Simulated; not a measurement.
# Se2Co2, PBE: a self-consistent calculation at fixed positions

Program: an electronic-structure code (development build), plane waves with its own PAW datasets. The cell is strained, with displaced atoms. It was generated, and needn't be a real material.

## Input

Lengths are in Å, energies in eV and positions fractional. Keys for the starting density, mixing and convergence are left out.

```yaml
crystal:
  lattice:
    - [1.723231, 3.005145, -0.016277]
    - [-1.848991, 3.077752, 0.077298]
    - [-0.134417, 0.050608, 5.006267]
  atoms:
    - { symbol: Se, position: [0.285251, 0.346001, 0.265165] }
    - { symbol: Se, position: [0.691617, 0.663712, 0.771432] }
    - { symbol: Co, position: [0.947573, 0.080008, 0.959548] }
    - { symbol: Co, position: [0.017619, 0.015096, 0.494592] }
kpoints:
  mp_grid: { grid: [6, 6, 4], shift: [0.5, 0.5, 0.0] }
magnetization:
  spin_polarized: false
scf:
  occupations: { method: fermi_dirac }
  lower_state_search: "off"
hamiltonian:
  pseudopotentials: { kind: paw }
  xc: pbe
basis:
  ecutwfc: 420
```

## Result

- Free energy: -21189.8721 eV per cell, -5297.4680 eV per atom (its zero depends on the PAW datasets)
- Energy extrapolated to zero smearing: -21189.8115 eV per cell
- Valence electrons: 66
- k-points at the start of the run: 72
- Spin: not polarised

Electrons near each atom are the smooth valence density's integral over a sphere (radii in Å: Se 1.40, Co 1.39). The spheres may overlap, only waves up to 11 Å⁻¹ are summed, and the values aren't ionic charges.

| Atom | Electrons |
|---|---|
| Se 1 | 15.41 |
| Se 2 | 15.68 |
| Co 3 | 17.49 |
| Co 4 | 17.29 |

Long-wave Fourier components of the smooth valence density, as the integral over the cell of the density times exp(-iG·r), in electrons:

| h k l | d, Å | Re | Im |
|---|---|---|---|
| 0 0 1 | 5.000 | 0.05 | 3.23 |
| 0 1 0 | 3.131 | 12.1 | -7.14 |
| 1 1 0 | 3.039 | 10.8 | -5.44 |
| 1 0 0 | 3.023 | 18.3 | 2.25 |
| 0 1 1 | 2.723 | -17.4 | 0.27 |
| 1 0 -1 | 2.628 | 18.6 | 6.11 |
| 1 1 1 | 2.619 | 14.9 | 1.91 |
| 0 1 -1 | 2.590 | 13.0 | -5.18 |
| 1 1 -1 | 2.576 | -15.6 | -4.44 |
| 1 0 1 | 2.548 | -20.5 | 8.08 |
| 0 0 2 | 2.500 | 2.78 | 10.7 |
| 0 1 2 | 2.009 | 27.0 | -2.27 |
| 1 0 -2 | 1.961 | 23.3 | -1.93 |
| 1 1 2 | 1.949 | 28.2 | -0.13 |

This state isn't known to be the ground state. Spin polarisation was switched off, and a magnetic state may lie much lower.
